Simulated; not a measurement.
# Cu4Na4Te4, a composed functional: a self-consistent calculation at fixed positions

Program: an electronic-structure code (development build), plane waves with its own PAW datasets. The cell is disordered. It was generated, and needn't be a real material.

## Input

Lengths are in Å, energies in eV and positions fractional. Keys for the starting density, mixing and convergence are left out.

```yaml
crystal:
  lattice:
    - [6.115082, -0.742769, -0.040559]
    - [-0.876832, 7.470277, -0.223088]
    - [-1.316795, 1.061603, 6.648925]
  atoms:
    - { symbol: Cu, position: [0.070205, 0.812608, 0.578948] }
    - { symbol: Cu, position: [0.306441, 0.611264, 0.422929] }
    - { symbol: Cu, position: [0.674836, 0.713258, 0.74668] }
    - { symbol: Cu, position: [0.098192, 0.180662, 0.615295] }
    - { symbol: Na, position: [0.705852, 0.22737, 0.020163] }
    - { symbol: Na, position: [0.559415, 0.000791, 0.423023] }
    - { symbol: Na, position: [0.238131, 0.278023, 0.213464] }
    - { symbol: Na, position: [0.743243, 0.405302, 0.557777] }
    - { symbol: Te, position: [0.031346, 0.952376, 0.972203] }
    - { symbol: Te, position: [0.448277, 0.82773, 0.031676] }
    - { symbol: Te, position: [0.231751, 0.515, 0.817738] }
    - { symbol: Te, position: [0.804643, 0.613073, 0.155632] }
kpoints:
  mp_grid: { grid: [3, 3, 3], shift: [0.5, 0.0, 0.5] }
magnetization:
  spin_polarized: false
scf:
  occupations: { method: gaussian, width: 0.0646 }
  lower_state_search: "off"
hamiltonian:
  pseudopotentials: { kind: paw }
  xc:
    exchange: { pbe: { weight: 1.0, kappa: 0.609, mu: 0.1898 } }
    correlation: lyp
basis:
  ecutwfc: 420
```

## Result

- Free energy: -60150.6776 eV per cell, -5012.5565 eV per atom (its zero depends on the PAW datasets)
- Energy extrapolated to zero smearing: -60150.6715 eV per cell
- Valence electrons: 176
- k-points at the start of the run: 14
- Spin: not polarised

Electrons near each atom are the smooth valence density's integral over a sphere (radii in Å: Cu 1.40, Na 1.40, Te 1.40). The spheres may overlap, only waves up to 11 Å⁻¹ are summed, and the values aren't ionic charges.

| Atom | Electrons |
|---|---|
| Cu 1 | 18.14 |
| Cu 2 | 18.13 |
| Cu 3 | 18.26 |
| Cu 4 | 18.17 |
| Na 5 | 8.28 |
| Na 6 | 8.28 |
| Na 7 | 8.31 |
| Na 8 | 8.31 |
| Te 9 | 14.13 |
| Te 10 | 14.15 |
| Te 11 | 14.09 |
| Te 12 | 14.12 |

Long-wave Fourier components of the smooth valence density, as the integral over the cell of the density times exp(-iG·r), in electrons:

| h k l | d, Å | Re | Im |
|---|---|---|---|
| 0 1 0 | 7.276 | -7.02 | 36.1 |
| 0 0 1 | 6.665 | -8.97 | 20.7 |
| 1 0 0 | 5.880 | 13.4 | -15.6 |
| 0 1 1 | 5.184 | -0.43 | 5.27 |
| 1 -1 0 | 5.132 | 17.5 | 12.1 |
| 1 0 -1 | 4.889 | -11.0 | 1.66 |
| 0 1 -1 | 4.683 | 15.7 | -0.68 |
| 1 -1 -1 | 4.629 | 8.90 | -23.0 |
| 1 1 0 | 4.165 | 7.03 | -11.7 |
| 1 0 1 | 4.048 | -10.4 | 33.9 |
| 1 -1 1 | 3.669 | -3.89 | 19.0 |
| 1 1 -1 | 3.657 | -16.3 | -11.9 |
| 0 2 0 | 3.638 | -20.8 | -14.0 |
| 1 -2 0 | 3.434 | -1.46 | -10.5 |

This state isn't known to be the ground state.
